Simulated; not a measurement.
# Si6Lu3Pt6, PBE: a self-consistent calculation at fixed positions

Program: an electronic-structure code (development build), plane waves with its own PAW datasets. The cell is a slab in vacuum. It was generated, and needn't be a real material.

## Input

Lengths are in Å, energies in eV and positions fractional. Keys for the starting density, mixing and convergence are left out.

```yaml
crystal:
  lattice:
    - [4.217464, 0.0, 0.0]
    - [2.045013, 5.43103, 0.0]
    - [0.0, 0.0, 23.13771]
  atoms:
    - { symbol: Si, position: [0.230038, 0.521747, 0.144294] }
    - { symbol: Si, position: [0.084192, 0.82858, 0.310441] }
    - { symbol: Si, position: [0.931878, 0.1342, 0.476191] }
    - { symbol: Si, position: [0.60767, 0.777433, 0.020748] }
    - { symbol: Si, position: [0.462651, 0.080295, 0.186568] }
    - { symbol: Si, position: [0.290913, 0.394792, 0.353008] }
    - { symbol: Lu, position: [0.912207, 0.153938, 0.081348] }
    - { symbol: Lu, position: [0.766677, 0.450938, 0.247647] }
    - { symbol: Lu, position: [0.599201, 0.771668, 0.413438] }
    - { symbol: Pt, position: [0.213363, 0.575434, 0.039862] }
    - { symbol: Pt, position: [0.049121, 0.882632, 0.204891] }
    - { symbol: Pt, position: [0.891328, 0.192125, 0.370051] }
    - { symbol: Pt, position: [0.640943, 0.726404, 0.122354] }
    - { symbol: Pt, position: [0.490754, 0.034182, 0.290988] }
    - { symbol: Pt, position: [0.33118, 0.334349, 0.454351] }
kpoints:
  mp_grid: { grid: [5, 4, 1], shift: [0.5, 0.0, 0.0] }
magnetization:
  spin_polarized: false
scf:
  occupations: { method: fermi_dirac }
hamiltonian:
  pseudopotentials: { kind: paw }
  xc: pbe
basis:
  ecutwfc: 420
```

## Result

- Free energy: -123159.7505 eV per cell, -8210.6500 eV per atom (its zero depends on the PAW datasets)
- Energy extrapolated to zero smearing: -123159.6409 eV per cell
- Valence electrons: 207
- k-points at the start of the run: 11
- Spin: not polarised

Electrons near each atom are the smooth valence density's integral over a sphere (radii in Å: Si 1.40, Lu 1.40, Pt 1.40). The spheres may overlap, only waves up to 11 Å⁻¹ are summed, and the values aren't ionic charges.

| Atom | Electrons |
|---|---|
| Si 1 | 3.78 |
| Si 2 | 3.79 |
| Si 3 | 3.33 |
| Si 4 | 3.44 |
| Si 5 | 3.82 |
| Si 6 | 3.86 |
| Lu 7 | 22.66 |
| Lu 8 | 22.73 |
| Lu 9 | 22.67 |
| Pt 10 | 17.06 |
| Pt 11 | 17.27 |
| Pt 12 | 17.28 |
| Pt 13 | 17.28 |
| Pt 14 | 17.27 |
| Pt 15 | 17.07 |

Long-wave Fourier components of the smooth valence density, as its integral over the cell times exp(-iG·r), in electrons:

| h k l | d, Å | Re | Im |
|---|---|---|---|
| 0 0 1 | 23.138 | 2.13 | -133 |
| 0 0 2 | 11.569 | -0.85 | 0.37 |
| 0 0 3 | 7.713 | 3.37 | -49.6 |
| 0 0 4 | 5.784 | -2.33 | -1.29 |
| 0 1 0 | 5.431 | 3.62 | -0.93 |
| 0 1 1 | 5.287 | -4.40 | 5.15 |
| 0 1 -1 | 5.287 | -5.60 | 22.6 |
| 0 1 2 | 4.916 | 0.85 | 2.11 |
| 0 1 -2 | 4.916 | -23.9 | -5.78 |
| 0 0 5 | 4.628 | 3.46 | -50.3 |
| 0 1 3 | 4.441 | 4.41 | -13.2 |
| 0 1 -3 | 4.441 | 0.57 | -7.50 |
| 0 1 4 | 3.959 | -43.8 | -14.6 |
| 0 1 -4 | 3.959 | -0.22 | -1.85 |

This state isn't known to be the ground state.
